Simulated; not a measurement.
# Pt4As8, r2SCAN: a self-consistent calculation at fixed positions

Program: an electronic-structure code (development build), plane waves with its own PAW datasets. The cell is strained, with displaced atoms. It was generated, and needn't be a real material.

## Input

Lengths are in Å, energies in eV and positions fractional. Keys for the starting density, mixing and convergence are left out.

```yaml
crystal:
  lattice:
    - [5.918688, 0.000496, -7.4e-05]
    - [0.000496, 5.917507, 0.000219]
    - [-7.4e-05, 0.000219, 5.916869]
  atoms:
    - { symbol: Pt, position: [0.014676, 0.975248, 0.974452] }
    - { symbol: Pt, position: [0.457962, 0.996581, 0.501454] }
    - { symbol: Pt, position: [0.521277, 0.519028, 0.996653] }
    - { symbol: Pt, position: [0.983648, 0.505215, 0.475335] }
    - { symbol: As, position: [0.409784, 0.393092, 0.39444] }
    - { symbol: As, position: [0.107785, 0.598418, 0.898562] }
    - { symbol: As, position: [0.877617, 0.120762, 0.58912] }
    - { symbol: As, position: [0.643297, 0.889067, 0.093464] }
    - { symbol: As, position: [0.586109, 0.636013, 0.575495] }
    - { symbol: As, position: [0.859512, 0.388902, 0.103173] }
    - { symbol: As, position: [0.098725, 0.912368, 0.410314] }
    - { symbol: As, position: [0.371676, 0.099235, 0.84297] }
kpoints:
  mp_grid: { grid: [3, 3, 3], shift: [0.5, 0.5, 0.5] }
magnetization:
  spin_polarized: false
scf:
  occupations: { method: fermi_dirac }
  lower_state_search: "off"
hamiltonian:
  pseudopotentials: { kind: paw }
  xc: r2scan
basis:
  ecutwfc: 500
```

## Result

- Free energy: -89065.4719 eV per cell, -7422.1227 eV per atom (its zero depends on the PAW datasets)
- Energy extrapolated to zero smearing: -89065.4608 eV per cell
- Valence electrons: 192
- k-points at the start of the run: 14
- Spin: not polarised

Electrons near each atom are the smooth valence density's integral over a sphere (radii in Å: Pt 1.40, As 1.40). The spheres may overlap, only waves up to 11 Å⁻¹ are summed, and the values aren't ionic charges.

| Atom | Electrons |
|---|---|
| Pt 1 | 17.36 |
| Pt 2 | 17.68 |
| Pt 3 | 17.35 |
| Pt 4 | 17.21 |
| As 5 | 14.60 |
| As 6 | 14.43 |
| As 7 | 14.57 |
| As 8 | 14.38 |
| As 9 | 14.73 |
| As 10 | 14.65 |
| As 11 | 14.76 |
| As 12 | 14.64 |

Long-wave Fourier components of the smooth valence density, as the integral over the cell of the density times exp(-iG·r), in electrons:

| h k l | d, Å | Re | Im |
|---|---|---|---|
| 1 0 0 | 5.919 | -0.31 | 2.12 |
| 0 1 0 | 5.918 | 1.67 | 4.66 |
| 0 0 1 | 5.917 | -5.03 | 2.01 |
| 1 1 0 | 4.185 | 3.37 | -8.78 |
| 1 0 -1 | 4.185 | -3.93 | 6.82 |
| 1 0 1 | 4.184 | 11.8 | 4.27 |
| 1 -1 0 | 4.184 | 3.45 | -6.72 |
| 0 1 1 | 4.184 | -4.09 | 12.7 |
| 0 1 -1 | 4.184 | -4.10 | -3.70 |
| 1 1 1 | 3.417 | 7.95 | 2.16 |
| 1 1 -1 | 3.417 | 6.65 | 6.62 |
| 1 -1 -1 | 3.417 | 7.42 | 2.10 |
| 1 -1 1 | 3.416 | 8.08 | -0.91 |
| 2 0 0 | 2.959 | 50.6 | 3.89 |

This state isn't known to be the ground state.
